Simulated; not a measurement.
# SbMgCu, a composed functional: a self-consistent calculation at fixed positions

Program: an electronic-structure code (development build), plane waves with its own PAW datasets. The cell is strained, with displaced atoms. It was generated, and needn't be a real material.

## Input

Lengths are in Å, energies in eV and positions fractional. Keys for the starting density, mixing and convergence are left out.

```yaml
crystal:
  lattice:
    - [-0.000842, 3.166452, 3.096549]
    - [3.127622, -0.055182, 3.150889]
    - [3.139282, 3.232453, -0.066843]
  atoms:
    - { symbol: Sb, position: [0.975599, 0.99806, 0.084082] }
    - { symbol: Mg, position: [0.443701, 0.53246, 0.441229] }
    - { symbol: Cu, position: [0.218985, 0.323076, 0.256232] }
kpoints:
  mp_grid: { grid: [5, 5, 5], shift: [0.0, 0.0, 0.0] }
magnetization:
  spin_polarized: false
scf:
  occupations: { method: fermi_dirac, width: 0.0352 }
  lower_state_search: "off"
hamiltonian:
  pseudopotentials: { kind: paw }
  xc:
    exchange: { pbe: { weight: 1.0, kappa: 0.569, mu: 0.1562 } }
    correlation: { pbe: { weight: 1.0, beta: 0.0639 } }
basis:
  ecutwfc: 420
```

## Result

- Free energy: -14936.4650 eV per cell, -4978.8217 eV per atom (its zero depends on the PAW datasets)
- Energy extrapolated to zero smearing: -14936.4634 eV per cell
- Valence electrons: 44
- k-points at the start of the run: 63
- Spin: not polarised

Electrons near each atom are the smooth valence density's integral over a sphere (radii in Å: Sb 1.40, Mg 1.40, Cu 1.40). The spheres may overlap, only waves up to 11 Å⁻¹ are summed, and the values aren't ionic charges.

| Atom | Electrons |
|---|---|
| Sb 1 | 13.24 |
| Mg 2 | 9.08 |
| Cu 3 | 18.65 |

Long-wave Fourier components of the smooth valence density, as the integral over the cell of the density times exp(-iG·r), in electrons:

| h k l | d, Å | Re | Im |
|---|---|---|---|
| 0 0 1 | 3.717 | 1.16 | -23.9 |
| 0 1 0 | 3.699 | -4.16 | -12.5 |
| 1 0 0 | 3.617 | 6.00 | -16.5 |
| 1 1 1 | 3.616 | 7.70 | 7.50 |
| 1 0 1 | 3.225 | -0.67 | -0.92 |
| 1 1 0 | 3.155 | 1.90 | 6.52 |
| 0 1 1 | 3.134 | 2.06 | 3.80 |
| 0 1 -1 | 2.300 | 22.5 | -5.05 |
| 1 1 2 | 2.251 | 19.7 | -4.54 |
| 1 -1 0 | 2.244 | 21.5 | 11.7 |
| 1 0 -1 | 2.228 | 23.2 | 6.89 |
| 1 2 1 | 2.219 | 20.7 | -8.81 |
| 2 1 1 | 2.214 | 22.4 | 1.96 |
| 1 0 2 | 1.959 | -0.40 | 1.53 |

This state isn't known to be the ground state.
